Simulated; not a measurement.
# PbVO3, LDA with spin-orbit coupling: a self-consistent calculation at fixed positions

Program: an electronic-structure code (development build), plane waves with its own PAW datasets. The cell matches entry 4004043 of the Crystallography Open Database, at 1.012 times its volume per atom.

## Input

Lengths are in Å, energies in eV and positions fractional. Keys for the starting density, mixing and convergence are left out.

```yaml
crystal:
  lattice:
    - [3.82234981, 0.0, 0.0]
    - [0.0, 3.82234981, 0.0]
    - [0.0, 0.0, 4.7168729]
  atoms:
    - { symbol: Pb, position: [0.0, 0.0, 0.0] }
    - { symbol: V, position: [0.5, 0.5, 0.5674], spin: 2, spin_axis: [1.0, 0.0, 0.0] }
    - { symbol: O, position: [0.5, 0.5, 0.2102] }
    - { symbol: O, position: [0.5, 0.0, 0.6915] }
    - { symbol: O, position: [0.0, 0.5, 0.6915] }
kpoints:
  mp_grid: { grid: [5, 5, 4], shift: [0.5, 0.5, 0.5] }
magnetization:
  noncollinear: true
  spin_orbit: true
scf:
  occupations: { method: fermi_dirac }
hamiltonian:
  pseudopotentials: { kind: paw_fr }
  xc: lda
basis:
  ecutwfc: 420
```

## Result

- Free energy: -16167.0416 eV per cell, -3233.4083 eV per atom (its zero depends on the PAW datasets)
- Energy extrapolated to zero smearing: -16167.0049 eV per cell
- Valence electrons: 45
- k-points at the start of the run: 30
- Spin: spinor wavefunctions
- Total spin moment of the cell: about (1.0, 0.0, 0.0) μB

Electrons near each atom are the smooth valence density's integral over a sphere (radii in Å: Pb 1.40, V 1.40, O 0.95). The spheres may overlap, only waves up to 11 Å⁻¹ are summed, and the values aren't ionic charges. The spin moments are the program's own, under a smooth weight round each atom that overlaps its neighbours', so an atom can show some of a neighbour's spin and they needn't add up to the total.

| Atom | Electrons | Spin moment (x, y, z), μB |
|---|---|---|
| Pb 1 | 11.94 | 0.01, 0.00, 0.00 |
| V 2 | 13.31 | 0.85, 0.00, 0.00 |
| O 3 | 5.63 | 0.04, 0.00, 0.00 |
| O 4 | 5.65 | 0.10, 0.00, 0.00 |
| O 5 | 5.65 | 0.10, 0.00, 0.00 |

Long-wave Fourier components of the smooth valence density, as its integral over the cell times exp(-iG·r), in electrons:

| h k l | d, Å | Re | Im |
|---|---|---|---|
| 0 0 1 | 4.717 | -1.65 | 9.06 |
| 0 1 0 | 3.822 | -5.28 | 0.00 |
| 1 0 0 | 3.822 | -5.28 | 0.00 |
| 0 1 1 | 2.970 | 13.8 | 0.92 |
| 0 1 -1 | 2.970 | 13.8 | -0.92 |
| 1 0 1 | 2.970 | 13.8 | 0.92 |
| 1 0 -1 | 2.970 | 13.8 | -0.92 |
| 1 1 0 | 2.703 | 10.1 | 0.00 |
| 1 -1 0 | 2.703 | 10.1 | 0.00 |
| 0 0 2 | 2.358 | 1.42 | -11.8 |
| 1 1 1 | 2.345 | 2.88 | -7.62 |
| 1 1 -1 | 2.345 | 2.88 | 7.62 |
| 1 -1 1 | 2.345 | 2.88 | -7.62 |
| 1 -1 -1 | 2.345 | 2.88 | 7.62 |

This state isn't known to be the ground state.
